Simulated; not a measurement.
# Ge4Pd4, r2SCAN: a self-consistent calculation at fixed positions

Program: an electronic-structure code (development build), plane waves with its own PAW datasets. The cell is strained, with displaced atoms. It was generated, and needn't be a real material.

## Input

Lengths are in Å, energies in eV and positions fractional. Keys for the starting density, mixing and convergence are left out.

```yaml
crystal:
  lattice:
    - [5.870533, 0.021366, -0.018027]
    - [0.012863, 3.556073, 0.004142]
    - [-0.019514, 0.007447, 6.385498]
  atoms:
    - { symbol: Ge, position: [0.168998, 0.250185, 0.59593] }
    - { symbol: Ge, position: [0.325278, 0.74577, 0.068129] }
    - { symbol: Ge, position: [0.661723, 0.280232, 0.934739] }
    - { symbol: Ge, position: [0.803356, 0.779883, 0.4574] }
    - { symbol: Pd, position: [0.011872, 0.280489, 0.154939] }
    - { symbol: Pd, position: [0.509825, 0.718811, 0.686359] }
    - { symbol: Pd, position: [0.516551, 0.208131, 0.306883] }
    - { symbol: Pd, position: [0.977602, 0.754398, 0.80523] }
kpoints:
  mp_grid: { grid: [3, 5, 3], shift: [0.0, 0.0, 0.0] }
magnetization:
  spin_polarized: false
scf:
  occupations: { method: gaussian, width: 0.0125 }
  lower_state_search: "off"
hamiltonian:
  pseudopotentials: { kind: paw }
  xc: r2scan
basis:
  ecutwfc: 500
```

## Result

- Free energy: -45156.8628 eV per cell, -5644.6078 eV per atom (its zero depends on the PAW datasets)
- Energy extrapolated to zero smearing: -45156.8625 eV per cell
- Valence electrons: 128
- k-points at the start of the run: 23
- Spin: not polarised

Electrons near each atom are the smooth valence density's integral over a sphere (radii in Å: Ge 1.40, Pd 1.40). The spheres may overlap, only waves up to 11 Å⁻¹ are summed, and the values aren't ionic charges.

| Atom | Electrons |
|---|---|
| Ge 1 | 12.89 |
| Ge 2 | 13.01 |
| Ge 3 | 13.12 |
| Ge 4 | 13.16 |
| Pd 5 | 17.32 |
| Pd 6 | 17.57 |
| Pd 7 | 17.44 |
| Pd 8 | 17.59 |

Long-wave Fourier components of the smooth valence density, as its integral over the cell times exp(-iG·r), in electrons:

| h k l | d, Å | Re | Im |
|---|---|---|---|
| 0 0 1 | 6.385 | 3.15 | 5.17 |
| 1 0 0 | 5.870 | -2.12 | 4.07 |
| 1 0 -1 | 4.335 | 7.02 | -6.96 |
| 1 0 1 | 4.308 | 3.38 | 0.32 |
| 0 1 0 | 3.556 | -1.60 | 0.45 |
| 0 0 2 | 3.193 | -6.20 | -8.82 |
| 0 1 1 | 3.110 | -31.6 | -8.27 |
| 0 1 -1 | 3.104 | 21.5 | -0.21 |
| 1 1 0 | 3.051 | -3.81 | -0.29 |
| 1 -1 0 | 3.032 | 1.76 | 1.87 |
| 2 0 0 | 2.935 | 22.6 | -5.35 |
| 1 0 -2 | 2.812 | 27.7 | 7.96 |
| 1 0 2 | 2.797 | -24.2 | -3.27 |
| 1 1 -1 | 2.754 | 25.7 | -4.88 |

This state isn't known to be the ground state.
